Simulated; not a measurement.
# SnNbRh, PBE: a self-consistent calculation at fixed positions

Program: an electronic-structure code (development build), plane waves with its own PAW datasets. The cell is disordered. It was generated, and needn't be a real material.

## Input

Lengths are in Å, energies in eV and positions fractional. Keys for the starting density, mixing and convergence are left out.

```yaml
crystal:
  lattice:
    - [4.820137, -0.121505, 0.098822]
    - [0.247249, 2.970893, -0.079363]
    - [0.240016, 0.145844, 4.077587]
  atoms:
    - { symbol: Sn, position: [0.246848, 0.657737, 0.129615] }
    - { symbol: Nb, position: [0.48531, 0.099592, 0.583902] }
    - { symbol: Rh, position: [0.946671, 0.527381, 0.671261] }
kpoints:
  mp_grid: { grid: [4, 6, 5], shift: [0.0, 0.5, 0.0] }
magnetization:
  spin_polarized: false
scf:
  occupations: { method: fermi_dirac }
  lower_state_search: "off"
hamiltonian:
  pseudopotentials: { kind: paw }
  xc: pbe
basis:
  ecutwfc: 420
```

## Result

- Free energy: -16978.4414 eV per cell, -5659.4805 eV per atom (its zero depends on the PAW datasets)
- Energy extrapolated to zero smearing: -16978.4060 eV per cell
- Valence electrons: 44
- k-points at the start of the run: 60
- Spin: not polarised

Electrons near each atom are the smooth valence density's integral over a sphere (radii in Å: Sn 1.40, Nb 1.40, Rh 1.40). The spheres may overlap, only waves up to 11 Å⁻¹ are summed, and the values aren't ionic charges.

| Atom | Electrons |
|---|---|
| Sn 1 | 12.69 |
| Nb 2 | 11.43 |
| Rh 3 | 16.35 |

Long-wave Fourier components of the smooth valence density, as the integral over the cell of the density times exp(-iG·r), in electrons:

| h k l | d, Å | Re | Im |
|---|---|---|---|
| 1 0 0 | 4.800 | 3.71 | -7.28 |
| 0 0 1 | 4.074 | -6.98 | 8.64 |
| 1 0 1 | 3.233 | -7.90 | -1.43 |
| 1 0 -1 | 2.994 | 9.81 | -12.0 |
| 0 1 0 | 2.977 | -9.57 | 4.74 |
| 1 1 0 | 2.596 | -8.15 | 5.31 |
| 1 -1 0 | 2.469 | -17.3 | -4.13 |
| 0 1 1 | 2.415 | 2.26 | 2.85 |
| 2 0 0 | 2.400 | 5.16 | 6.08 |
| 0 1 -1 | 2.393 | -6.06 | 8.30 |
| 1 1 1 | 2.241 | 12.8 | -11.4 |
| 1 -1 1 | 2.142 | 9.13 | 2.41 |
| 2 0 1 | 2.142 | -14.8 | 8.32 |
| 1 1 -1 | 2.142 | 7.51 | 12.6 |

This state isn't known to be the ground state.
